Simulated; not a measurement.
# Ni8Pr4, PBE +U: a self-consistent calculation at fixed positions

Program: an electronic-structure code (development build), plane waves with its own PAW datasets. The cell matches entry 1538822 of the Crystallography Open Database, at 0.976 times its volume per atom.

## Input

Lengths are in Å, energies in eV and positions fractional. Keys for the starting density, mixing and convergence are left out.

```yaml
crystal:
  lattice:
    - [0.0, 7.2252643, 7.2252643]
    - [3.61263215, 0.0, 3.61263215]
    - [3.61263215, 3.61263215, 0.0]
  atoms:
    - { symbol: Ni, position: [0.3125, 0.625, 0.625], spin: 2.0 }
    - { symbol: Ni, position: [0.8125, 0.625, 0.625], spin: 2.0 }
    - { symbol: Ni, position: [0.0625, 0.625, 0.625], spin: 2.0 }
    - { symbol: Ni, position: [0.5625, 0.625, 0.625], spin: 2.0 }
    - { symbol: Ni, position: [0.3125, 0.625, 0.125], spin: 2.0 }
    - { symbol: Ni, position: [0.8125, 0.625, 0.125], spin: 2.0 }
    - { symbol: Ni, position: [0.3125, 0.125, 0.625], spin: 2.0 }
    - { symbol: Ni, position: [0.8125, 0.125, 0.625], spin: 2.0 }
    - { symbol: Pr, position: [0.0, 0.0, 0.0], spin: 2.0 }
    - { symbol: Pr, position: [0.5, 0.0, 0.0], spin: 2.0 }
    - { symbol: Pr, position: [0.125, 0.25, 0.25], spin: 2.0 }
    - { symbol: Pr, position: [0.625, 0.25, 0.25], spin: 2.0 }
kpoints:
  mp_grid: { grid: [2, 4, 4], shift: [0.5, 0.0, 0.0] }
magnetization:
  spin_polarized: true
scf:
  occupations: { method: fermi_dirac, width: 0.0809 }
hamiltonian:
  pseudopotentials: { kind: paw }
  xc: pbe
  hubbard:
    projectors: all-electron-ortho-atomic
    sites: [{ species: Ni, l: d, u: 4.45, j: 0.92 }]
basis:
  ecutwfc: 420
```

## Result

- Free energy: -74446.6832 eV per cell, -6203.8903 eV per atom (its zero depends on the PAW datasets)
- Energy extrapolated to zero smearing: -74446.4055 eV per cell
- Valence electrons: 196
- k-points at the start of the run: 16 (the crystal's symmetry wasn't imposed)
- Spin: collinear
- Total spin moment of the cell: about 8.8 μB

Electrons near each atom are the smooth valence density's integral over a sphere (radii in Å: Ni 1.38, Pr 1.40). The spheres may overlap, only waves up to 11 Å⁻¹ are summed, and the values aren't ionic charges. The spin moments are the program's own, from other spheres that don't overlap.

| Atom | Electrons | Spin moment, μB |
|---|---|---|
| Ni 1 | 17.84 | -0.07 |
| Ni 2 | 17.84 | -0.07 |
| Ni 3 | 17.84 | -0.08 |
| Ni 4 | 17.84 | -0.08 |
| Ni 5 | 17.84 | -0.07 |
| Ni 6 | 17.84 | -0.07 |
| Ni 7 | 17.84 | -0.07 |
| Ni 8 | 17.84 | -0.07 |
| Pr 9 | 10.69 | 2.10 |
| Pr 10 | 10.69 | 2.10 |
| Pr 11 | 10.69 | 2.10 |
| Pr 12 | 10.69 | 2.10 |

Long-wave Fourier components of the smooth valence density, as its integral over the cell times exp(-iG·r), in electrons:

| h k l | d, Å | Re | Im |
|---|---|---|---|
| 0 1 0 | 4.171 | -27.6 | 27.6 |
| 2 0 0 | 4.171 | -27.6 | 27.6 |
| 2 1 1 | 4.171 | -27.6 | -27.6 |
| 0 0 1 | 4.171 | -27.6 | 27.6 |
| 2 2 1 | 2.554 | 17.2 | 0.00 |
| 2 -1 0 | 2.554 | 17.2 | 0.00 |
| 4 1 1 | 2.554 | 17.2 | 0.00 |
| 0 1 -1 | 2.554 | 17.2 | 0.00 |
| 2 0 -1 | 2.554 | 17.2 | 0.00 |
| 2 1 2 | 2.554 | 17.2 | 0.00 |
| 0 2 1 | 2.179 | 37.9 | 37.9 |
| 2 1 -1 | 2.179 | 37.9 | -37.9 |
| 2 2 0 | 2.179 | 37.9 | 37.9 |
| 2 -1 1 | 2.179 | 37.9 | -37.9 |

This state isn't known to be the ground state. An open f shell has many self-consistent states, and a run often ends in a higher one.
